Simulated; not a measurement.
# Cu4S8Y4, a composed functional: a self-consistent calculation at fixed positions

Program: an electronic-structure code (development build), plane waves with its own PAW datasets. The cell is a slab in vacuum. It was generated, and needn't be a real material.

## Input

Lengths are in Å, energies in eV and positions fractional. Keys for the starting density, mixing and convergence are left out.

```yaml
crystal:
  lattice:
    - [3.995173, 0.0, 0.0]
    - [0.072411, -6.246536, 0.0]
    - [0.0, 0.0, 29.29379033]
  atoms:
    - { symbol: Cu, position: [0.231304, 0.600377, 0.66321312] }
    - { symbol: Cu, position: [0.746237, 0.094447, 0.48269373] }
    - { symbol: Cu, position: [0.251598, 0.877274, 0.43119368] }
    - { symbol: Cu, position: [0.73924, 0.369457, 0.70983612] }
    - { symbol: S, position: [0.256289, 0.211014, 0.66931306] }
    - { symbol: S, position: [0.758335, 0.722247, 0.47736766] }
    - { symbol: S, position: [0.257131, 0.259977, 0.43634723] }
    - { symbol: S, position: [0.735617, 0.738116, 0.7064383] }
    - { symbol: "Y", position: [0.26095, 0.492049, 0.51955456] }
    - { symbol: "Y", position: [0.747898, 0.985148, 0.623181] }
    - { symbol: "Y", position: [0.256507, 0.9971, 0.29016389] }
    - { symbol: "Y", position: [0.732243, 0.500094, 0.39335664] }
    - { symbol: S, position: [0.259518, 0.765702, 0.59016216] }
    - { symbol: S, position: [0.753091, 0.258948, 0.55020501] }
    - { symbol: S, position: [0.245079, 0.729383, 0.36272311] }
    - { symbol: S, position: [0.737565, 0.218574, 0.32090382] }
kpoints:
  mp_grid: { grid: [5, 3, 1], shift: [0.0, 0.5, 0.0] }
magnetization:
  spin_polarized: false
scf:
  occupations: { method: fermi_dirac }
  lower_state_search: "off"
hamiltonian:
  pseudopotentials: { kind: paw }
  xc: { exchange: { pbe: 0.27, slater: 0.73 }, correlation: lda }
efield:
  axis: 3
  dipole_correction: true
basis:
  ecutwfc: 420
```

## Result

- Free energy: -48552.9689 eV per cell, -3034.5606 eV per atom (its zero depends on the PAW datasets)
- Energy extrapolated to zero smearing: -48552.8453 eV per cell
- Valence electrons: 168
- k-points at the start of the run: 8
- Spin: not polarised

Electrons near each atom are the smooth valence density's integral over a sphere (radii in Å: Cu 1.40, S 1.32, Y 1.40). The spheres may overlap, only waves up to 11 Å⁻¹ are summed, and the values aren't ionic charges.

| Atom | Electrons |
|---|---|
| Cu 1 | 18.40 |
| Cu 2 | 18.54 |
| Cu 3 | 18.53 |
| Cu 4 | 18.25 |
| S 5 | 5.33 |
| S 6 | 5.43 |
| S 7 | 5.41 |
| S 8 | 5.21 |
| Y 9 | 8.90 |
| Y 10 | 8.87 |
| Y 11 | 8.83 |
| Y 12 | 8.90 |
| S 13 | 5.48 |
| S 14 | 5.49 |
| S 15 | 5.52 |
| S 16 | 5.39 |

Long-wave Fourier components of the smooth valence density, as its integral over the cell times exp(-iG·r), in electrons:

| h k l | d, Å | Re | Im |
|---|---|---|---|
| 0 0 1 | 29.294 | -113 | 19.1 |
| 0 0 2 | 14.647 | 13.3 | -5.71 |
| 0 0 3 | 9.765 | 27.4 | -29.9 |
| 0 0 4 | 7.323 | 4.58 | 48.4 |
| 0 1 0 | 6.247 | 1.16 | 0.64 |
| 0 1 1 | 6.109 | -4.43 | -31.4 |
| 0 1 -1 | 6.109 | -11.6 | 24.4 |
| 0 0 5 | 5.859 | -35.8 | -32.5 |
| 0 1 2 | 5.746 | 17.5 | 23.1 |
| 0 1 -2 | 5.746 | 22.3 | -14.8 |
| 0 1 3 | 5.262 | -19.8 | 16.4 |
| 0 1 -3 | 5.262 | -22.6 | -1.39 |
| 0 0 6 | 4.882 | 19.5 | 5.10 |
| 0 1 4 | 4.753 | 0.51 | -34.0 |

This state isn't known to be the ground state.
